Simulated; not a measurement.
# P2AlB2, revPBE0: a self-consistent calculation at fixed positions

Program: an electronic-structure code (development build), plane waves with its own PAW datasets. The cell is a known structure type with other elements put in, at an estimated volume. It was generated, and needn't be a real material.

## Input

Lengths are in Å, energies in eV and positions fractional. Keys for the starting density, mixing and convergence are left out.

```yaml
crystal:
  lattice:
    - [3.082293, 0.0, 0.0]
    - [1.541146, -5.829685, 0.0]
    - [0.0, 0.0, -3.056097]
  atoms:
    - { symbol: P, position: [0.14491, 0.71018, 0.0] }
    - { symbol: P, position: [0.85509, 0.28982, 0.0] }
    - { symbol: Al, position: [0.5, 0.0, 0.5] }
    - { symbol: B, position: [0.2937, 0.4126, 0.5] }
    - { symbol: B, position: [0.7063, 0.5874, 0.5] }
kpoints:
  mp_grid: { grid: [4, 2, 4], shift: [0, 0, 0] }
magnetization:
  spin_polarized: false
scf:
  occupations: { method: fermi_dirac }
hamiltonian:
  pseudopotentials: { kind: paw }
  xc: revpbe0
basis:
  ecutwfc: 420
```

## Result

The hybrid ran on the mesh above. Its free energy and density were then corrected to a 6×3×6 mesh, by adding the change that a revPBE run showed between the two meshes.

- Free energy: -2364.6742 eV per cell, -472.9348 eV per atom (its zero depends on the PAW datasets)
- Valence electrons: 19
- k-points at the start of the run: 18
- Spin: not polarised

Electrons near each atom are the smooth valence density's integral over a sphere (radii in Å: P 1.39, Al 1.40, B 1.15). The spheres may overlap, only waves up to 11 Å⁻¹ are summed, and the values aren't ionic charges.

| Atom | Electrons |
|---|---|
| P 1 | 4.80 |
| P 2 | 4.80 |
| Al 3 | 2.17 |
| B 4 | 3.05 |
| B 5 | 3.05 |

Long-wave Fourier components of the smooth valence density, as its integral over the cell times exp(-iG·r), in electrons:

| h k l | d, Å | Re | Im |
|---|---|---|---|
| 0 1 0 | 5.830 | -3.99 | 0.00 |
| 0 0 1 | 3.056 | 0.33 | 0.00 |
| 1 0 0 | 2.980 | 0.93 | 0.00 |
| 1 1 0 | 2.980 | 0.93 | 0.00 |
| 0 2 0 | 2.915 | -1.32 | 0.00 |
| 0 1 1 | 2.707 | 1.07 | 0.00 |
| 0 1 -1 | 2.707 | 1.07 | 0.00 |
| 1 2 0 | 2.415 | -0.43 | 0.00 |
| 1 -1 0 | 2.415 | -0.42 | 0.00 |
| 1 0 1 | 2.134 | 0.81 | 0.00 |
| 1 0 -1 | 2.134 | 0.81 | 0.00 |
| 1 1 1 | 2.134 | 0.80 | 0.00 |
| 1 1 -1 | 2.134 | 0.80 | 0.00 |
| 0 2 1 | 2.109 | -1.22 | 0.00 |

This state isn't known to be the ground state.
